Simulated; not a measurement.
# Al2SrGaBaGeH, PBE: a self-consistent calculation at fixed positions

Program: an electronic-structure code (development build), plane waves with its own PAW datasets. The cell is a stack of two films. It was generated, and needn't be a real material.

## Input

Lengths are in Å, energies in eV and positions fractional. Keys for the starting density, mixing and convergence are left out.

```yaml
crystal:
  lattice:
    - [4.439851, 0.053829, 0.006043]
    - [-0.057896, -4.845215, 0.129314]
    - [0.011068, -0.220194, 8.399477]
  atoms:
    - { symbol: Al, position: [0.650665, 0.383381, 0.347925] }
    - { symbol: Al, position: [0.083338, 0.367893, 0.201712] }
    - { symbol: Sr, position: [0.597615, 0.871524, 0.071029] }
    - { symbol: Ga, position: [0.460133, 0.563794, 0.507589] }
    - { symbol: Ba, position: [0.929986, 0.006707, 0.701236] }
    - { symbol: Ge, position: [0.428547, 0.437004, 0.866087] }
    - { symbol: H, position: [0.417584, 0.864739, 0.512913] }
kpoints:
  mp_grid: { grid: [4, 4, 2], shift: [0.5, 0.5, 0.0] }
magnetization:
  spin_polarized: false
scf:
  occupations: { method: fermi_dirac, width: 0.1457 }
  lower_state_search: "off"
hamiltonian:
  pseudopotentials: { kind: paw }
  xc: pbe
basis:
  ecutwfc: 420
```

## Result

- Free energy: -18659.4694 eV per cell, -2665.6385 eV per atom (its zero depends on the PAW datasets)
- Energy extrapolated to zero smearing: -18659.3535 eV per cell
- Valence electrons: 54
- k-points at the start of the run: 16
- Spin: not polarised

Electrons near each atom are the smooth valence density's integral over a sphere (radii in Å: Al 1.40, Sr 1.40, Ga 1.40, Ba 1.40, Ge 1.40, H 0.66). The spheres may overlap, only waves up to 11 Å⁻¹ are summed, and the values aren't ionic charges.

| Atom | Electrons |
|---|---|
| Al 1 | 2.85 |
| Al 2 | 2.00 |
| Sr 3 | 8.08 |
| Ga 4 | 12.56 |
| Ba 5 | 7.36 |
| Ge 6 | 12.76 |
| H 7 | 0.72 |

Long-wave Fourier components of the smooth valence density, as its integral over the cell times exp(-iG·r), in electrons:

| h k l | d, Å | Re | Im |
|---|---|---|---|
| 0 0 1 | 8.391 | 0.30 | 10.4 |
| 0 1 0 | 4.839 | -12.0 | 2.85 |
| 1 0 0 | 4.439 | -21.5 | -1.41 |
| 0 1 1 | 4.291 | 8.48 | -6.43 |
| 0 0 2 | 4.195 | 8.04 | 2.74 |
| 0 1 -1 | 4.099 | 1.12 | 0.11 |
| 1 0 1 | 3.929 | 2.34 | -0.47 |
| 1 0 -1 | 3.918 | -4.68 | 3.45 |
| 1 -1 0 | 3.311 | 19.6 | 13.3 |
| 0 1 2 | 3.256 | -0.55 | -6.16 |
| 1 1 0 | 3.232 | 14.6 | 5.44 |
| 1 -1 -1 | 3.116 | -1.65 | -12.2 |
| 0 1 -2 | 3.090 | -14.4 | 20.5 |
| 1 1 1 | 3.055 | -17.5 | 16.0 |

This state isn't known to be the ground state.
